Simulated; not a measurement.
# C3Mo2Ho2, r2SCAN +U: a self-consistent calculation at fixed positions

Program: an electronic-structure code (development build), plane waves with its own PAW datasets. The cell is strained, with displaced atoms. It was generated, and needn't be a real material.

## Input

Lengths are in Å, energies in eV and positions fractional. Keys for the starting density, mixing and convergence are left out.

```yaml
crystal:
  lattice:
    - [0.005168, 3.331365, -0.002664]
    - [5.811758, -1.656643, 0.006471]
    - [2.081959, 0.007467, -5.267024]
  atoms:
    - { symbol: C, position: [0.753287, 0.496568, 0.73662] }
    - { symbol: C, position: [0.230711, 0.528653, 0.254244] }
    - { symbol: C, position: [0.017692, 0.014583, 0.993476] }
    - { symbol: Mo, position: [0.125263, 0.29925, 0.669475] }
    - { symbol: Mo, position: [0.845755, 0.722007, 0.327906] }
    - { symbol: Ho, position: [0.39455, 0.763684, 0.835247] }
    - { symbol: Ho, position: [0.65667, 0.22873, 0.168341] }
kpoints:
  mp_grid: { grid: [6, 4, 4], shift: [0.5, 0.0, 0.0] }
magnetization:
  spin_polarized: true
scf:
  occupations: { method: fermi_dirac }
hamiltonian:
  pseudopotentials: { kind: paw }
  xc: r2scan
  hubbard:
    projectors: all-electron-ortho-atomic
    sites:
      - { species: Ho, l: f, u_eff: 3.69 }
      - { species: Mo, l: d, u_eff: 1.22 }
basis:
  ecutwfc: 500
```

## Result

- Free energy: -33353.3878 eV per cell, -4764.7697 eV per atom (its zero depends on the PAW datasets)
- Energy extrapolated to zero smearing: -33353.3465 eV per cell
- Valence electrons: 82
- k-points at the start of the run: 48
- Spin: collinear
- Total spin moment of the cell: about 7.9 μB

Electrons near each atom are the smooth valence density's integral over a sphere (radii in Å: C 1.06, Mo 1.40, Ho 1.40). The spheres may overlap, only waves up to 11 Å⁻¹ are summed, and the values aren't ionic charges. The spin moments are the program's own, from other spheres that don't overlap.

| Atom | Electrons | Spin moment, μB |
|---|---|---|
| C 1 | 3.94 | -0.01 |
| C 2 | 3.92 | -0.01 |
| C 3 | 3.99 | -0.01 |
| Mo 4 | 13.00 | -0.06 |
| Mo 5 | 12.95 | -0.09 |
| Ho 6 | 19.01 | 3.98 |
| Ho 7 | 18.98 | 4.00 |

Long-wave Fourier components of the smooth valence density, as the integral over the cell of the density times exp(-iG·r), in electrons:

| h k l | d, Å | Re | Im |
|---|---|---|---|
| 0 1 0 | 5.409 | -4.95 | 0.70 |
| 0 0 1 | 5.269 | 10.0 | -0.14 |
| 0 1 1 | 4.742 | -2.40 | -1.79 |
| 0 1 -1 | 3.228 | 15.9 | 1.52 |
| 1 0 0 | 3.186 | -5.39 | 3.74 |
| 1 -1 0 | 3.182 | -10.8 | 5.52 |
| 0 2 1 | 2.872 | -16.3 | -0.87 |
| 1 0 1 | 2.869 | 10.7 | -1.30 |
| 1 -1 -1 | 2.862 | 6.86 | -0.16 |
| 0 1 2 | 2.808 | -26.4 | 0.33 |
| 0 2 0 | 2.705 | -29.9 | -0.61 |
| 0 0 2 | 2.634 | -21.3 | 0.09 |
| 1 -1 1 | 2.604 | -28.4 | 2.86 |
| 1 0 -1 | 2.603 | -30.0 | 2.22 |

This state isn't known to be the ground state. An open f shell has many self-consistent states, and a run often ends in a higher one.
